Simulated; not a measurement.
# Cl8Sr2, B3LYP: a self-consistent calculation at fixed positions

Program: an electronic-structure code (development build), plane waves with its own PAW datasets. The cell is a known structure type with other elements put in, at an estimated volume. It was generated, and needn't be a real material.

## Input

Lengths are in Å, energies in eV and positions fractional. Keys for the starting density, mixing and convergence are left out.

```yaml
crystal:
  lattice:
    - [4.606082, 0.0, 0.0]
    - [2.303041, -8.663772, 0.0]
    - [0.0, 0.0, -7.042132]
  atoms:
    - { symbol: Cl, position: [0.19586, 0.60828, 0.95534] }
    - { symbol: Cl, position: [0.80414, 0.39172, 0.45534] }
    - { symbol: Cl, position: [0.80414, 0.39172, 0.04466] }
    - { symbol: Cl, position: [0.19586, 0.60828, 0.54466] }
    - { symbol: Cl, position: [0.5902, 0.8196, 0.75] }
    - { symbol: Cl, position: [0.4098, 0.1804, 0.25] }
    - { symbol: Cl, position: [0.0, 0.0, 0.0] }
    - { symbol: Cl, position: [0.0, 0.0, 0.5] }
    - { symbol: Sr, position: [0.38816, 0.22368, 0.75] }
    - { symbol: Sr, position: [0.61184, 0.77632, 0.25] }
kpoints:
  mp_grid: { grid: [3, 1, 2], shift: [0, 0, 0] }
magnetization:
  spin_polarized: false
scf:
  occupations: { method: fermi_dirac, width: 0.0166 }
hamiltonian:
  pseudopotentials: { kind: paw }
  xc: b3lyp
basis:
  ecutwfc: 420
```

## Result

The hybrid ran on the mesh above. Its free energy and density were then corrected to a 4×2×3 mesh, by adding the change that a BLYP run showed between the two meshes.

- Free energy: -15799.1034 eV per cell, -1579.9103 eV per atom (its zero depends on the PAW datasets)
- Valence electrons: 76
- k-points at the start of the run: 4
- Spin: not polarised

Electrons near each atom are the smooth valence density's integral over a sphere (radii in Å: Cl 1.28, Sr 1.40). The spheres may overlap, only waves up to 11 Å⁻¹ are summed, and the values aren't ionic charges.

| Atom | Electrons |
|---|---|
| Cl 1 | 6.03 |
| Cl 2 | 6.03 |
| Cl 3 | 6.03 |
| Cl 4 | 6.03 |
| Cl 5 | 6.00 |
| Cl 6 | 6.00 |
| Cl 7 | 6.10 |
| Cl 8 | 6.10 |
| Sr 9 | 7.81 |
| Sr 10 | 7.81 |

Long-wave Fourier components of the smooth valence density, as its integral over the cell times exp(-iG·r), in electrons:

| h k l | d, Å | Re | Im |
|---|---|---|---|
| 0 1 0 | 8.664 | 1.20 | 0.00 |
| 0 1 1 | 5.465 | -0.14 | 0.00 |
| 0 1 -1 | 5.465 | 0.14 | 0.00 |
| 1 0 0 | 4.452 | -1.24 | 0.00 |
| 1 1 0 | 4.452 | -1.24 | 0.00 |
| 0 2 0 | 4.332 | -3.86 | 0.00 |
| 1 0 1 | 3.763 | 7.09 | 0.00 |
| 1 0 -1 | 3.763 | -7.09 | 0.00 |
| 1 1 1 | 3.763 | -7.09 | 0.00 |
| 1 1 -1 | 3.763 | 7.09 | 0.00 |
| 0 2 1 | 3.690 | 1.59 | 0.00 |
| 0 2 -1 | 3.690 | -1.59 | 0.00 |
| 1 2 0 | 3.601 | 0.72 | 0.00 |
| 1 -1 0 | 3.601 | 0.69 | 0.00 |

This state isn't known to be the ground state.
